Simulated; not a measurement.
# CuRb2F6, PBE: a self-consistent calculation at fixed positions

Program: an electronic-structure code (development build), plane waves with its own PAW datasets. The cell is a known structure type with other elements put in, at an estimated volume. It was generated, and needn't be a real material.

## Input

Lengths are in Å, energies in eV and positions fractional. Keys for the starting density, mixing and convergence are left out.

```yaml
crystal:
  lattice:
    - [0.0, 4.332726, 4.332726]
    - [4.332726, 0.0, 4.332726]
    - [4.332726, 4.332726, 0.0]
  atoms:
    - { symbol: Cu, position: [0.0, 0.0, 0.0], spin: 1.0 }
    - { symbol: Rb, position: [0.25, 0.25, 0.25] }
    - { symbol: Rb, position: [0.75, 0.75, 0.75] }
    - { symbol: F, position: [0.798, 0.202, 0.202] }
    - { symbol: F, position: [0.202, 0.798, 0.202] }
    - { symbol: F, position: [0.202, 0.798, 0.798] }
    - { symbol: F, position: [0.798, 0.202, 0.798] }
    - { symbol: F, position: [0.202, 0.202, 0.798] }
    - { symbol: F, position: [0.798, 0.798, 0.202] }
kpoints:
  mp_grid: { grid: [4, 4, 4], shift: [0.0, 0.0, 0.0] }
magnetization:
  spin_polarized: true
scf:
  occupations: { method: fermi_dirac, width: 0.0987 }
hamiltonian:
  pseudopotentials: { kind: paw }
  xc: pbe
basis:
  ecutwfc: 420
```

## Result

- Free energy: -18010.7126 eV per cell, -2001.1903 eV per atom (its zero depends on the PAW datasets)
- Energy extrapolated to zero smearing: -18010.6472 eV per cell
- Valence electrons: 79
- k-points at the start of the run: 8
- Spin: collinear
- Total spin moment of the cell: about 1.0 μB

Electrons near each atom are the smooth valence density's integral over a sphere (radii in Å: Cu 1.40, Rb 1.40, F 0.96). The spheres may overlap, only waves up to 11 Å⁻¹ are summed, and the values aren't ionic charges. The spin moments are the program's own, from other spheres that don't overlap.

| Atom | Electrons | Spin moment, μB |
|---|---|---|
| Cu 1 | 21.70 | 0.52 |
| Rb 2 | 7.46 | 0.00 |
| Rb 3 | 7.46 | 0.00 |
| F 4 | 6.70 | 0.07 |
| F 5 | 6.70 | 0.07 |
| F 6 | 6.70 | 0.07 |
| F 7 | 6.70 | 0.07 |
| F 8 | 6.70 | 0.07 |
| F 9 | 6.70 | 0.07 |

Long-wave Fourier components of the smooth valence density, as its integral over the cell times exp(-iG·r), in electrons:

| h k l | d, Å | Re | Im |
|---|---|---|---|
| 0 0 1 | 5.003 | 28.2 | 0.00 |
| 0 1 0 | 5.003 | 28.2 | 0.00 |
| 1 0 0 | 5.003 | 28.2 | 0.00 |
| 1 1 1 | 5.003 | 28.2 | 0.00 |
| 0 1 1 | 4.333 | 19.0 | 0.00 |
| 1 0 1 | 4.333 | 19.0 | 0.00 |
| 1 1 0 | 4.333 | 19.0 | 0.00 |
| 0 1 -1 | 3.064 | 15.7 | 0.00 |
| 1 0 -1 | 3.064 | 15.7 | 0.00 |
| 1 1 2 | 3.064 | 15.7 | 0.00 |
| 1 -1 0 | 3.064 | 15.7 | 0.00 |
| 1 2 1 | 3.064 | 15.7 | 0.00 |
| 2 1 1 | 3.064 | 15.7 | 0.00 |
| 0 1 2 | 2.613 | 11.3 | 0.00 |

This state isn't known to be the ground state.
